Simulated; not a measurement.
# Cd4Pr4, PBE: a self-consistent calculation at fixed positions

Program: an electronic-structure code (development build), plane waves with its own PAW datasets. The cell is disordered. It was generated, and needn't be a real material.

## Input

Lengths are in Å, energies in eV and positions fractional. Keys for the starting density, mixing and convergence are left out.

```yaml
crystal:
  lattice:
    - [6.045275, -0.92775, 1.14466]
    - [-0.407374, 7.001662, 0.112133]
    - [0.323636, 0.636006, 5.977242]
  atoms:
    - { symbol: Cd, position: [0.44327, 0.974453, 0.938899] }
    - { symbol: Cd, position: [0.173152, 0.406873, 0.256255] }
    - { symbol: Cd, position: [0.804825, 0.114934, 0.546124] }
    - { symbol: Cd, position: [0.53995, 0.2308, 0.245059] }
    - { symbol: Pr, position: [0.877936, 0.809307, 0.93968] }
    - { symbol: Pr, position: [0.198798, 0.29383, 0.766483] }
    - { symbol: Pr, position: [0.753714, 0.554427, 0.503352] }
    - { symbol: Pr, position: [0.313808, 0.787811, 0.469759] }
kpoints:
  mp_grid: { grid: [3, 3, 3], shift: [0.5, 0.0, 0.5] }
magnetization:
  spin_polarized: false
scf:
  occupations: { method: fermi_dirac }
  lower_state_search: "off"
hamiltonian:
  pseudopotentials: { kind: paw }
  xc: pbe
basis:
  ecutwfc: 420
```

## Result

- Free energy: -60752.5208 eV per cell, -7594.0651 eV per atom (its zero depends on the PAW datasets)
- Energy extrapolated to zero smearing: -60751.5648 eV per cell
- Valence electrons: 132
- k-points at the start of the run: 14
- Spin: not polarised

Electrons near each atom are the smooth valence density's integral over a sphere (radii in Å: Cd 1.40, Pr 1.40). The spheres may overlap, only waves up to 11 Å⁻¹ are summed, and the values aren't ionic charges.

| Atom | Electrons |
|---|---|
| Cd 1 | 18.84 |
| Cd 2 | 18.84 |
| Cd 3 | 18.85 |
| Cd 4 | 18.80 |
| Pr 5 | 10.43 |
| Pr 6 | 10.45 |
| Pr 7 | 10.50 |
| Pr 8 | 10.45 |

Long-wave Fourier components of the smooth valence density, as its integral over the cell times exp(-iG·r), in electrons:

| h k l | d, Å | Re | Im |
|---|---|---|---|
| 0 1 0 | 6.769 | 12.2 | -23.8 |
| 1 0 0 | 5.900 | -12.9 | -2.61 |
| 0 0 1 | 5.788 | -10.3 | -11.8 |
| 1 -1 0 | 5.080 | -17.8 | 7.74 |
| 0 1 1 | 4.823 | -3.67 | 28.5 |
| 1 0 1 | 4.771 | -20.1 | -5.80 |
| 0 1 -1 | 4.070 | 28.1 | -10.9 |
| 1 1 0 | 4.005 | -18.9 | 18.0 |
| 1 -1 1 | 3.995 | -1.60 | -7.26 |
| 1 1 1 | 3.810 | -10.8 | 4.24 |
| 1 0 -1 | 3.696 | -3.13 | -23.3 |
| 1 -1 -1 | 3.662 | 7.03 | -20.4 |
| 0 2 0 | 3.385 | -3.73 | 6.74 |
| 1 -2 0 | 3.289 | -32.8 | -2.89 |

This state isn't known to be the ground state.
